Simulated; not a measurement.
# F11NaTa2Ag, PBE: a self-consistent calculation at fixed positions

Program: an electronic-structure code (development build), plane waves with its own PAW datasets. The cell is a known structure type with other elements put in, at an estimated volume. It was generated, and needn't be a real material.

## Input

Lengths are in Å, energies in eV and positions fractional. Keys for the starting density, mixing and convergence are left out.

```yaml
crystal:
  lattice:
    - [7.766007, 0.0, 0.0]
    - [-0.653502, 5.630827, 0.0]
    - [-2.1332, -1.873617, 5.057441]
  atoms:
    - { symbol: F, position: [0.3462, 0.7313, 0.6012] }
    - { symbol: F, position: [0.6538, 0.2687, 0.3988] }
    - { symbol: F, position: [0.0108, 0.3366, 0.3448] }
    - { symbol: F, position: [0.9892, 0.6634, 0.6552] }
    - { symbol: Na, position: [0.0, 0.0, 0.0] }
    - { symbol: F, position: [0.5, 0.5, 0.0] }
    - { symbol: F, position: [0.3136, 0.222, 0.519] }
    - { symbol: F, position: [0.6864, 0.778, 0.481] }
    - { symbol: Ta, position: [0.2311, 0.5042, 0.7359] }
    - { symbol: Ta, position: [0.7689, 0.4958, 0.2641] }
    - { symbol: F, position: [0.1106, 0.2627, 0.8416] }
    - { symbol: F, position: [0.8894, 0.7373, 0.1584] }
    - { symbol: F, position: [0.7144, 0.204, 0.9431] }
    - { symbol: F, position: [0.2856, 0.796, 0.0569] }
    - { symbol: Ag, position: [0.5, 0.0, 0.5] }
kpoints:
  mp_grid: { grid: [3, 4, 4], shift: [0.5, 0.5, 0.0] }
magnetization:
  spin_polarized: false
scf:
  occupations: { method: fermi_dirac, width: 0.138 }
  lower_state_search: "off"
hamiltonian:
  pseudopotentials: { kind: paw }
  xc: pbe
basis:
  ecutwfc: 420
```

## Result

- Free energy: -37843.7753 eV per cell, -2522.9184 eV per atom (its zero depends on the PAW datasets)
- Energy extrapolated to zero smearing: -37843.6396 eV per cell
- Valence electrons: 131
- k-points at the start of the run: 24
- Spin: not polarised

Electrons near each atom are the smooth valence density's integral over a sphere (radii in Å: F 0.96, Na 1.40, Ta 1.40, Ag 1.40). The spheres may overlap, only waves up to 11 Å⁻¹ are summed, and the values aren't ionic charges.

| Atom | Electrons |
|---|---|
| F 1 | 6.74 |
| F 2 | 6.74 |
| F 3 | 6.75 |
| F 4 | 6.75 |
| Na 5 | 8.35 |
| F 6 | 6.75 |
| F 7 | 6.75 |
| F 8 | 6.75 |
| Ta 9 | 11.49 |
| Ta 10 | 11.49 |
| F 11 | 6.74 |
| F 12 | 6.74 |
| F 13 | 6.72 |
| F 14 | 6.72 |
| Ag 15 | 18.27 |

Long-wave Fourier components of the smooth valence density, as its integral over the cell times exp(-iG·r), in electrons:

| h k l | d, Å | Re | Im |
|---|---|---|---|
| 1 0 0 | 7.004 | -5.50 | 0.00 |
| 1 0 -1 | 5.284 | -4.83 | 0.00 |
| 0 1 0 | 5.280 | -4.97 | 0.00 |
| 0 0 1 | 5.057 | -15.0 | 0.00 |
| 1 -1 0 | 4.819 | -14.7 | 0.00 |
| 0 1 -1 | 4.520 | -6.75 | 0.00 |
| 1 1 -1 | 4.122 | 57.8 | 0.00 |
| 1 1 0 | 3.795 | -8.67 | 0.00 |
| 2 0 -1 | 3.693 | -10.1 | 0.00 |
| 1 -1 1 | 3.540 | 1.87 | 0.00 |
| 2 0 0 | 3.502 | 3.23 | 0.00 |
| 1 0 1 | 3.468 | 43.9 | 0.00 |
| 1 -1 -1 | 3.440 | 37.7 | 0.00 |
| 2 -1 0 | 3.314 | 38.4 | 0.00 |

This state isn't known to be the ground state.
